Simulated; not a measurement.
# Pr2Co2SbC, r2SCAN: a self-consistent calculation at fixed positions

Program: an electronic-structure code (development build), plane waves with its own PAW datasets. The cell is a known structure type with other elements put in, at an estimated volume. It was generated, and needn't be a real material.

## Input

Lengths are in Å, energies in eV and positions fractional. Keys for the starting density, mixing and convergence are left out.

```yaml
crystal:
  lattice:
    - [-2.090727, 3.189498, 4.695217]
    - [4.181454, 0.0, 0.0]
    - [2.090727, 3.189498, -4.695217]
  atoms:
    - { symbol: Pr, position: [0.30991, 0.80991, 0.69009] }
    - { symbol: Pr, position: [0.69009, 0.19009, 0.30991] }
    - { symbol: Co, position: [0.7956, 0.5, 0.7956] }
    - { symbol: Co, position: [0.2044, 0.5, 0.2044] }
    - { symbol: Sb, position: [0.0, 0.0, 0.0] }
    - { symbol: C, position: [0.5, 0.5, 0.5] }
kpoints:
  mp_grid: { grid: [4, 5, 4], shift: [0.5, 0.5, 0.5] }
magnetization:
  spin_polarized: false
scf:
  occupations: { method: fermi_dirac }
  lower_state_search: standard
hamiltonian:
  pseudopotentials: { kind: paw }
  xc: r2scan
basis:
  ecutwfc: 500
```

## Result

- Free energy: -30910.4245 eV per cell, -5151.7374 eV per atom (its zero depends on the PAW datasets)
- Energy extrapolated to zero smearing: -30910.0207 eV per cell
- Valence electrons: 79
- k-points at the start of the run: 26
- Spin: not polarised

Electrons near each atom are the smooth valence density's integral over a sphere (radii in Å: Pr 1.40, Co 1.39, Sb 1.40, C 1.06). The spheres may overlap, only waves up to 11 Å⁻¹ are summed, and the values aren't ionic charges.

| Atom | Electrons |
|---|---|
| Pr 1 | 10.33 |
| Pr 2 | 10.33 |
| Co 3 | 17.08 |
| Co 4 | 17.08 |
| Sb 5 | 13.41 |
| C 6 | 3.73 |

Long-wave Fourier components of the smooth valence density, as its integral over the cell times exp(-iG·r), in electrons:

| h k l | d, Å | Re | Im |
|---|---|---|---|
| 1 0 0 | 5.277 | 10.6 | 0.00 |
| 0 0 1 | 5.277 | 10.6 | 0.00 |
| 1 0 -1 | 4.695 | 32.2 | 0.00 |
| 0 1 0 | 3.820 | -15.1 | 0.00 |
| 1 -1 -1 | 3.820 | -15.1 | 0.00 |
| 0 1 1 | 3.497 | -8.44 | 0.00 |
| 1 -1 0 | 3.497 | -8.44 | 0.00 |
| 1 0 1 | 3.189 | 2.06 | 0.00 |
| 1 0 -2 | 2.810 | 22.2 | 0.00 |
| 2 0 -1 | 2.810 | 22.2 | 0.00 |
| 1 1 0 | 2.805 | 11.1 | 0.00 |
| 2 -1 -1 | 2.805 | 11.1 | 0.00 |
| 0 1 -1 | 2.805 | 11.1 | 0.00 |
| 1 -1 -2 | 2.805 | 11.1 | 0.00 |

This state isn't known to be the ground state.
